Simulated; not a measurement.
# B9Mo, r2SCAN: a self-consistent calculation at fixed positions

Program: an electronic-structure code (development build), plane waves with its own PAW datasets. The system is an isolated atom, molecule or cluster in a periodic box.

## Input

Lengths are in Å, energies in eV and positions fractional. Keys for the starting density, mixing and convergence are left out.

```yaml
crystal:
  lattice:
    - [10.665941, 0.0, 0.0]
    - [0.0, 10.382135, 0.0]
    - [0.0, 0.0, 10.464827]
  atoms:
    - { symbol: B, position: [0.671490578, 0.377412176, 0.613796649] }
    - { symbol: B, position: [0.665299303, 0.531760246, 0.665177234] }
    - { symbol: B, position: [0.63669453, 0.466357916, 0.334822766] }
    - { symbol: B, position: [0.629181314, 0.62659716, 0.387680966] }
    - { symbol: B, position: [0.639193847, 0.662510433, 0.554064082] }
    - { symbol: B, position: [0.646469351, 0.337489567, 0.448362964] }
    - { symbol: Mo, position: [0.512836496, 0.489681939, 0.513939867] }
    - { symbol: B, position: [0.374281027, 0.412524229, 0.663704644] }
    - { symbol: B, position: [0.328509422, 0.383288351, 0.502789149] }
    - { symbol: B, position: [0.342559055, 0.508006325, 0.385546142] }
kpoints:
  mp_grid: { grid: [1, 1, 1], shift: [0.0, 0.0, 0.0] }
magnetization:
  spin_polarized: false
scf:
  occupations: { method: fermi_dirac }
  lower_state_search: "off"
hamiltonian:
  pseudopotentials: { kind: paw }
  xc: r2scan
total_charge: 1
basis:
  ecutwfc: 500
```

## Result

- Free energy: -6346.4561 eV per cell, -634.6456 eV per atom (its zero depends on the PAW datasets)
- Energy extrapolated to zero smearing: -6346.2955 eV per cell
- Valence electrons: 40
- k-points at the start of the run: 1
- Spin: not polarised

Electrons near each atom are the smooth valence density's integral over a sphere (radii in Å: B 1.15, Mo 1.40). The spheres may overlap, only waves up to 11 Å⁻¹ are summed, and the values aren't ionic charges.

| Atom | Electrons |
|---|---|
| B 1 | 2.63 |
| B 2 | 2.63 |
| B 3 | 2.57 |
| B 4 | 2.59 |
| B 5 | 2.56 |
| B 6 | 2.58 |
| Mo 7 | 12.97 |
| B 8 | 2.29 |
| B 9 | 2.62 |
| B 10 | 2.30 |

Long-wave Fourier components of the smooth valence density, as its integral over the cell times exp(-iG·r), in electrons:

| h k l | d, Å | Re | Im |
|---|---|---|---|
| 1 0 0 | 10.666 | -27.4 | 7.50 |
| 0 0 1 | 10.465 | -31.3 | 1.78 |
| 0 1 0 | 10.382 | -32.1 | -3.92 |
| 1 0 1 | 7.470 | 21.9 | -6.35 |
| 1 0 -1 | 7.470 | 22.7 | -4.11 |
| 1 1 0 | 7.440 | 20.9 | -2.72 |
| 1 -1 0 | 7.440 | 24.9 | -6.85 |
| 0 1 1 | 7.370 | 26.5 | 1.69 |
| 0 1 -1 | 7.370 | 23.8 | 4.46 |
| 1 1 1 | 6.064 | -17.5 | 1.65 |
| 1 1 -1 | 6.064 | -16.9 | 1.28 |
| 1 -1 1 | 6.064 | -18.8 | 6.42 |
| 1 -1 -1 | 6.064 | -21.6 | 2.98 |
| 2 0 0 | 5.333 | 5.32 | -8.05 |

This state isn't known to be the ground state.
